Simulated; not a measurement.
# SeHo, r2SCAN: a self-consistent calculation at fixed positions

Program: an electronic-structure code (development build), plane waves with its own PAW datasets. The cell is a known structure type with other elements put in, at an estimated volume. It was generated, and needn't be a real material.

## Input

Lengths are in Å, energies in eV and positions fractional. Keys for the starting density, mixing and convergence are left out.

```yaml
crystal:
  lattice:
    - [0.0, 2.914917, 2.914917]
    - [2.914917, 0.0, 2.914917]
    - [2.914917, 2.914917, 0.0]
  atoms:
    - { symbol: Se, position: [0.5, 0.5, 0.5] }
    - { symbol: Ho, position: [0.0, 0.0, 0.0] }
kpoints:
  mp_grid: { grid: [5, 5, 5], shift: [0.0, 0.0, 0.0] }
magnetization:
  spin_polarized: false
scf:
  occupations: { method: fermi_dirac }
  lower_state_search: standard
hamiltonian:
  pseudopotentials: { kind: paw }
  xc: r2scan
basis:
  ecutwfc: 500
```

## Result

- Free energy: -16810.6456 eV per cell, -8405.3228 eV per atom (its zero depends on the PAW datasets)
- Energy extrapolated to zero smearing: -16810.4534 eV per cell
- Valence electrons: 37
- k-points at the start of the run: 63 (the crystal's symmetry wasn't imposed)
- Spin: not polarised

Electrons near each atom are the smooth valence density's integral over a sphere (radii in Å: Se 1.40, Ho 1.40). The spheres may overlap, only waves up to 11 Å⁻¹ are summed, and the values aren't ionic charges.

| Atom | Electrons |
|---|---|
| Se 1 | 15.27 |
| Ho 2 | 18.98 |

Long-wave Fourier components of the smooth valence density, as its integral over the cell times exp(-iG·r), in electrons:

| h k l | d, Å | Re | Im |
|---|---|---|---|
| 0 0 1 | 3.366 | 2.86 | 0.00 |
| 0 1 0 | 3.366 | 2.86 | 0.00 |
| 1 0 0 | 3.366 | 2.86 | 0.00 |
| 1 1 1 | 3.366 | 2.86 | 0.00 |
| 0 1 1 | 2.915 | 24.1 | 0.00 |
| 1 0 1 | 2.915 | 24.1 | 0.00 |
| 1 1 0 | 2.915 | 24.1 | 0.00 |
| 0 1 -1 | 2.061 | 17.8 | 0.00 |
| 1 0 -1 | 2.061 | 17.8 | 0.00 |
| 1 1 2 | 2.061 | 17.8 | 0.00 |
| 1 2 1 | 2.061 | 17.8 | 0.00 |
| 1 -1 0 | 2.061 | 17.8 | 0.00 |
| 2 1 1 | 2.061 | 17.8 | 0.00 |
| 0 1 2 | 1.758 | 1.25 | 0.00 |

This state isn't known to be the ground state.
